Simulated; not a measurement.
# ZrTe, r2SCAN: a self-consistent calculation at fixed positions

Program: an electronic-structure code (development build), plane waves with its own PAW datasets. The cell is a known structure type with other elements put in, at an estimated volume. It was generated, and needn't be a real material.

## Input

Lengths are in Å, energies in eV and positions fractional. Keys for the starting density, mixing and convergence are left out.

```yaml
crystal:
  lattice:
    - [3.459405, 0.0, 0.0]
    - [0.0, 3.459405, 0.0]
    - [0.0, 0.0, 3.459405]
  atoms:
    - { symbol: Zr, position: [0.0, 0.0, 0.0] }
    - { symbol: Te, position: [0.5, 0.5, 0.5] }
kpoints:
  mp_grid: { grid: [5, 5, 5], shift: [0.5, 0.5, 0.5] }
magnetization:
  spin_polarized: false
scf:
  occupations: { method: fermi_dirac }
  lower_state_search: "off"
hamiltonian:
  pseudopotentials: { kind: paw }
  xc: r2scan
basis:
  ecutwfc: 500
```

## Result

- Free energy: -11191.4177 eV per cell, -5595.7088 eV per atom (its zero depends on the PAW datasets)
- Energy extrapolated to zero smearing: -11191.3986 eV per cell
- Valence electrons: 28
- k-points at the start of the run: 10
- Spin: not polarised

Electrons near each atom are the smooth valence density's integral over a sphere (radii in Å: Zr 1.40, Te 1.40). The spheres may overlap, only waves up to 11 Å⁻¹ are summed, and the values aren't ionic charges.

| Atom | Electrons |
|---|---|
| Zr 1 | 10.11 |
| Te 2 | 14.43 |

Long-wave Fourier components of the smooth valence density, as the integral over the cell of the density times exp(-iG·r), in electrons:

| h k l | d, Å | Re | Im |
|---|---|---|---|
| 0 0 1 | 3.459 | -3.66 | 0.00 |
| 0 1 0 | 3.459 | -3.66 | 0.00 |
| 1 0 0 | 3.459 | -3.66 | 0.00 |
| 0 1 1 | 2.446 | 12.1 | 0.00 |
| 0 1 -1 | 2.446 | 12.1 | 0.00 |
| 1 0 1 | 2.446 | 12.1 | 0.00 |
| 1 0 -1 | 2.446 | 12.1 | 0.00 |
| 1 1 0 | 2.446 | 12.1 | 0.00 |
| 1 -1 0 | 2.446 | 12.1 | 0.00 |
| 1 1 1 | 1.997 | -2.88 | 0.00 |
| 1 1 -1 | 1.997 | -2.88 | 0.00 |
| 1 -1 1 | 1.997 | -2.88 | 0.00 |
| 1 -1 -1 | 1.997 | -2.88 | 0.00 |
| 0 0 2 | 1.730 | 7.14 | 0.00 |

This state isn't known to be the ground state.
